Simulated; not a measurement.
# Fe2As4, PBE0: a self-consistent calculation at fixed positions

Program: an electronic-structure code (development build), plane waves with its own PAW datasets. The cell matches entry 9012569 of the Crystallography Open Database, at 1.000 times its volume per atom.

## Input

Lengths are in Å, energies in eV and positions fractional. Keys for the starting density, mixing and convergence are left out.

```yaml
crystal:
  lattice:
    - [5.3007288, 0.0, 0.0]
    - [0.0, 5.98525504, 0.0]
    - [0.0, 0.0, 2.88188945]
  atoms:
    - { symbol: Fe, position: [0.0, 0.0, 0.0], spin: 4.0 }
    - { symbol: Fe, position: [0.5, 0.5, 0.5], spin: -4.0 }
    - { symbol: As, position: [0.1763, 0.3624, 0.0] }
    - { symbol: As, position: [0.8237, 0.6376, 0.0] }
    - { symbol: As, position: [0.6763, 0.1376, 0.5] }
    - { symbol: As, position: [0.3237, 0.8624, 0.5] }
kpoints:
  mp_grid: { grid: [4, 3, 6], shift: [0, 0, 0] }
magnetization:
  spin_polarized: true
scf:
  occupations: { method: fermi_dirac }
hamiltonian:
  pseudopotentials: { kind: paw }
  xc: pbe0
basis:
  ecutwfc: 420
```

## Result

- Free energy: -28387.4251 eV per cell, -4731.2375 eV per atom (its zero depends on the PAW datasets)
- Energy extrapolated to zero smearing: -28387.4233 eV per cell
- Valence electrons: 92
- k-points at the start of the run: 28
- Spin: collinear
- Total spin moment of the cell: about 0.7 μB

Electrons near each atom are the smooth valence density's integral over a sphere (radii in Å: Fe 1.40, As 1.40). The spheres may overlap, only waves up to 11 Å⁻¹ are summed, and the values aren't ionic charges. The spin moments are the program's own, from other spheres that don't overlap.

| Atom | Electrons | Spin moment, μB |
|---|---|---|
| Fe 1 | 16.21 | 1.97 |
| Fe 2 | 16.26 | -1.20 |
| As 3 | 14.27 | 0.01 |
| As 4 | 14.27 | 0.01 |
| As 5 | 14.27 | -0.04 |
| As 6 | 14.27 | -0.04 |

Long-wave Fourier components of the smooth valence density, as its integral over the cell times exp(-iG·r), in electrons:

| h k l | d, Å | Re | Im |
|---|---|---|---|
| 0 1 0 | 5.985 | -0.05 | 0.00 |
| 1 0 0 | 5.301 | -0.06 | 0.00 |
| 1 1 0 | 3.968 | 12.7 | 0.00 |
| 1 -1 0 | 3.968 | 12.6 | 0.00 |
| 0 2 0 | 2.993 | 16.6 | 0.00 |
| 2 0 0 | 2.650 | -0.95 | 0.00 |
| 1 2 0 | 2.606 | 32.0 | 0.00 |
| 1 -2 0 | 2.606 | -32.0 | 0.00 |
| 0 1 1 | 2.597 | -2.50 | 0.00 |
| 0 1 -1 | 2.597 | -2.50 | 0.00 |
| 1 0 1 | 2.532 | 36.5 | 0.00 |
| 1 0 -1 | 2.532 | 36.5 | 0.00 |
| 2 1 0 | 2.423 | -20.9 | 0.00 |
| 2 -1 0 | 2.423 | 20.7 | 0.00 |

This state isn't known to be the ground state.
